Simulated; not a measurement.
# Li2GePr, r2SCAN with spin-orbit coupling: a self-consistent calculation at fixed positions

Program: an electronic-structure code (development build), plane waves with its own PAW datasets. The cell is a known structure type with other elements put in, then strained and with its atoms displaced. It was generated, and needn't be a real material.

## Input

Lengths are in Å, energies in eV and positions fractional. Keys for the starting density, mixing and convergence are left out.

```yaml
crystal:
  lattice:
    - [-0.126512, 3.41204, 3.448918]
    - [3.268473, 0.096874, 3.225533]
    - [3.383346, 3.303527, -0.017999]
  atoms:
    - { symbol: Li, position: [0.298491, 0.232752, 0.257304] }
    - { symbol: Li, position: [0.516507, 0.478062, 0.497259] }
    - { symbol: Ge, position: [0.011547, 0.99375, 0.924059] }
    - { symbol: Pr, position: [0.841489, 0.72155, 0.728779], spin: 2, spin_axis: [0.71549, 0.69861, -0.00381] }
kpoints:
  mp_grid: { grid: [5, 5, 5], shift: [0.0, 0.0, 0.0] }
magnetization:
  noncollinear: true
  spin_orbit: true
scf:
  occupations: { method: fermi_dirac }
hamiltonian:
  pseudopotentials: { kind: paw_fr }
  xc: r2scan
basis:
  ecutwfc: 500
```

## Result

- Free energy: -11644.2047 eV per cell, -2911.0512 eV per atom (its zero depends on the PAW datasets)
- Energy extrapolated to zero smearing: -11644.1360 eV per cell
- Valence electrons: 33
- k-points at the start of the run: 125
- Spin: spinor wavefunctions
- Total spin moment of the cell: about (2.1, 2.1, 0.0) μB

Electrons near each atom are the smooth valence density's integral over a sphere (radii in Å: Li 1.40, Ge 1.40, Pr 1.40). The spheres may overlap, only waves up to 11 Å⁻¹ are summed, and the values aren't ionic charges. The spin moments are the program's own, under a smooth weight round each atom that overlaps its neighbours', so an atom can show some of a neighbour's spin and they needn't add up to the total.

| Atom | Electrons | Spin moment (x, y, z), μB |
|---|---|---|
| Li 1 | 2.76 | 0.05, 0.04, 0.00 |
| Li 2 | 2.76 | 0.13, 0.13, 0.00 |
| Ge 3 | 13.23 | -0.01, -0.01, 0.00 |
| Pr 4 | 10.71 | 1.52, 1.48, -0.01 |

Long-wave Fourier components of the smooth valence density, as its integral over the cell times exp(-iG·r), in electrons:

| h k l | d, Å | Re | Im |
|---|---|---|---|
| 1 0 0 | 4.040 | 12.9 | 3.93 |
| 0 0 1 | 3.868 | 6.69 | 10.5 |
| 1 1 1 | 3.846 | 6.42 | -0.50 |
| 0 1 0 | 3.697 | 7.78 | 5.16 |
| 0 1 1 | 3.383 | 2.71 | 3.31 |
| 1 1 0 | 3.335 | 4.35 | 2.61 |
| 1 0 1 | 3.305 | 3.74 | 7.30 |
| 1 0 -1 | 2.465 | 13.6 | -7.78 |
| 2 1 1 | 2.423 | 13.5 | -0.77 |
| 1 -1 0 | 2.364 | 14.0 | -4.52 |
| 1 1 2 | 2.364 | 11.8 | 5.73 |
| 1 2 1 | 2.294 | 13.7 | 3.51 |
| 0 1 -1 | 2.278 | 13.8 | -2.83 |
| 2 1 0 | 2.089 | 4.35 | -0.91 |

A later search on this cell and these settings reached a state 2.7 meV per atom lower, so the state above isn't the ground state. An open f shell has many self-consistent states, and a run often ends in a higher one.
